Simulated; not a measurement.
# Si2Ni2Pr, r2SCAN: a self-consistent calculation at fixed positions

Program: an electronic-structure code (development build), plane waves with its own PAW datasets. The cell matches entry 1526935 of the Crystallography Open Database, at 0.978 times its volume per atom.

## Input

Lengths are in Å, energies in eV and positions fractional. Keys for the starting density, mixing and convergence are left out.

```yaml
crystal:
  lattice:
    - [0.0, 4.017157, 0.0]
    - [4.017157, 0.0, 0.0]
    - [2.008578, 2.008578, -4.777508]
  atoms:
    - { symbol: Si, position: [0.3708, 0.3708, 0.2584] }
    - { symbol: Si, position: [0.6292, 0.6292, 0.7416] }
    - { symbol: Ni, position: [0.25, 0.75, 0.5] }
    - { symbol: Ni, position: [0.75, 0.25, 0.5] }
    - { symbol: Pr, position: [0.0, 0.0, 0.0] }
kpoints:
  mp_grid: { grid: [5, 5, 4], shift: [0.5, 0.5, 0.0] }
magnetization:
  spin_polarized: false
scf:
  occupations: { method: fermi_dirac, width: 0.0749 }
  lower_state_search: standard
hamiltonian:
  pseudopotentials: { kind: paw }
  xc: r2scan
basis:
  ecutwfc: 500
```

## Result

- Free energy: -19920.2965 eV per cell, -3984.0593 eV per atom (its zero depends on the PAW datasets)
- Energy extrapolated to zero smearing: -19920.2062 eV per cell
- Valence electrons: 57
- k-points at the start of the run: 33
- Spin: not polarised

Electrons near each atom are the smooth valence density's integral over a sphere (radii in Å: Si 1.40, Ni 1.38, Pr 1.40). The spheres may overlap, only waves up to 11 Å⁻¹ are summed, and the values aren't ionic charges.

| Atom | Electrons |
|---|---|
| Si 1 | 3.73 |
| Si 2 | 3.73 |
| Ni 3 | 17.97 |
| Ni 4 | 17.97 |
| Pr 5 | 10.45 |

Long-wave Fourier components of the smooth valence density, as its integral over the cell times exp(-iG·r), in electrons:

| h k l | d, Å | Re | Im |
|---|---|---|---|
| 0 0 1 | 4.777 | -23.3 | 0.00 |
| 0 1 0 | 3.703 | 4.78 | 0.00 |
| 0 1 1 | 3.703 | 4.78 | 0.00 |
| 1 0 0 | 3.703 | 4.78 | 0.00 |
| 1 0 1 | 3.703 | 4.78 | 0.00 |
| 1 1 1 | 2.841 | -19.7 | 0.00 |
| 1 -1 0 | 2.841 | -19.7 | 0.00 |
| 0 1 2 | 2.496 | 4.85 | 0.00 |
| 0 1 -1 | 2.496 | 4.85 | 0.00 |
| 1 0 2 | 2.496 | 4.85 | 0.00 |
| 1 0 -1 | 2.496 | 4.85 | 0.00 |
| 1 -1 1 | 2.442 | 28.1 | 0.00 |
| 1 -1 -1 | 2.442 | 28.1 | 0.00 |
| 1 1 0 | 2.442 | 28.1 | 0.00 |

This state isn't known to be the ground state.
